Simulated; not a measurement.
# Cs2Cu4Br6, PBE: a self-consistent calculation at fixed positions

Program: an electronic-structure code (development build), plane waves with its own PAW datasets. The cell is strained, with displaced atoms. It was generated, and needn't be a real material.

## Input

Lengths are in Å, energies in eV and positions fractional. Keys for the starting density, mixing and convergence are left out.

```yaml
crystal:
  lattice:
    - [4.988073, 6.559442, -0.00077]
    - [5.058397, -6.615661, -0.169287]
    - [0.100147, -0.079336, -5.704958]
  atoms:
    - { symbol: Cs, position: [0.673753, 0.316626, 0.740111] }
    - { symbol: Cs, position: [0.325944, 0.676694, 0.234537] }
    - { symbol: Cu, position: [0.843994, 0.84589, 0.000685] }
    - { symbol: Cu, position: [0.160541, 0.15686, 0.504118] }
    - { symbol: Cu, position: [0.155546, 0.153435, 0.982841] }
    - { symbol: Cu, position: [0.848733, 0.846721, 0.499798] }
    - { symbol: Br, position: [0.121724, 0.882168, 0.737483] }
    - { symbol: Br, position: [0.884749, 0.11858, 0.236566] }
    - { symbol: Br, position: [0.582777, 0.830536, 0.746908] }
    - { symbol: Br, position: [0.399664, 0.16634, 0.262434] }
    - { symbol: Br, position: [0.835338, 0.598862, 0.242029] }
    - { symbol: Br, position: [0.169655, 0.406985, 0.751115] }
kpoints:
  mp_grid: { grid: [3, 3, 3], shift: [0.0, 0.5, 0.0] }
magnetization:
  spin_polarized: false
scf:
  occupations: { method: fermi_dirac }
  lower_state_search: "off"
hamiltonian:
  pseudopotentials: { kind: paw }
  xc: pbe
basis:
  ecutwfc: 420
```

## Result

- Free energy: -54550.6907 eV per cell, -4545.8909 eV per atom (its zero depends on the PAW datasets)
- Energy extrapolated to zero smearing: -54550.6906 eV per cell
- Valence electrons: 136
- k-points at the start of the run: 14
- Spin: not polarised

Electrons near each atom are the smooth valence density's integral over a sphere (radii in Å: Cs 1.40, Cu 1.40, Br 1.40). The spheres may overlap, only waves up to 11 Å⁻¹ are summed, and the values aren't ionic charges.

| Atom | Electrons |
|---|---|
| Cs 1 | 6.68 |
| Cs 2 | 6.69 |
| Cu 3 | 18.33 |
| Cu 4 | 18.41 |
| Cu 5 | 18.37 |
| Cu 6 | 18.28 |
| Br 7 | 6.12 |
| Br 8 | 6.11 |
| Br 9 | 6.10 |
| Br 10 | 6.13 |
| Br 11 | 6.13 |
| Br 12 | 6.13 |

Long-wave Fourier components of the smooth valence density, as its integral over the cell times exp(-iG·r), in electrons:

| h k l | d, Å | Re | Im |
|---|---|---|---|
| 0 1 0 | 8.025 | 39.7 | -0.08 |
| 1 0 0 | 7.946 | 38.5 | -1.43 |
| 1 -1 0 | 6.585 | 65.5 | -0.46 |
| 0 0 1 | 5.701 | -0.07 | 2.27 |
| 1 1 0 | 5.021 | -22.0 | 0.21 |
| 0 1 1 | 4.746 | 1.84 | 2.22 |
| 1 0 1 | 4.657 | 2.56 | 1.39 |
| 1 0 -1 | 4.608 | -1.64 | 0.18 |
| 0 1 -1 | 4.555 | -2.53 | -0.32 |
| 1 -1 -1 | 4.368 | 1.15 | 0.70 |
| 1 -1 1 | 4.255 | -1.50 | 3.37 |
| 1 -2 0 | 4.038 | 43.3 | -0.30 |
| 0 2 0 | 4.013 | -29.9 | -0.24 |
| 2 -1 0 | 4.008 | 42.2 | -1.44 |

This state isn't known to be the ground state.
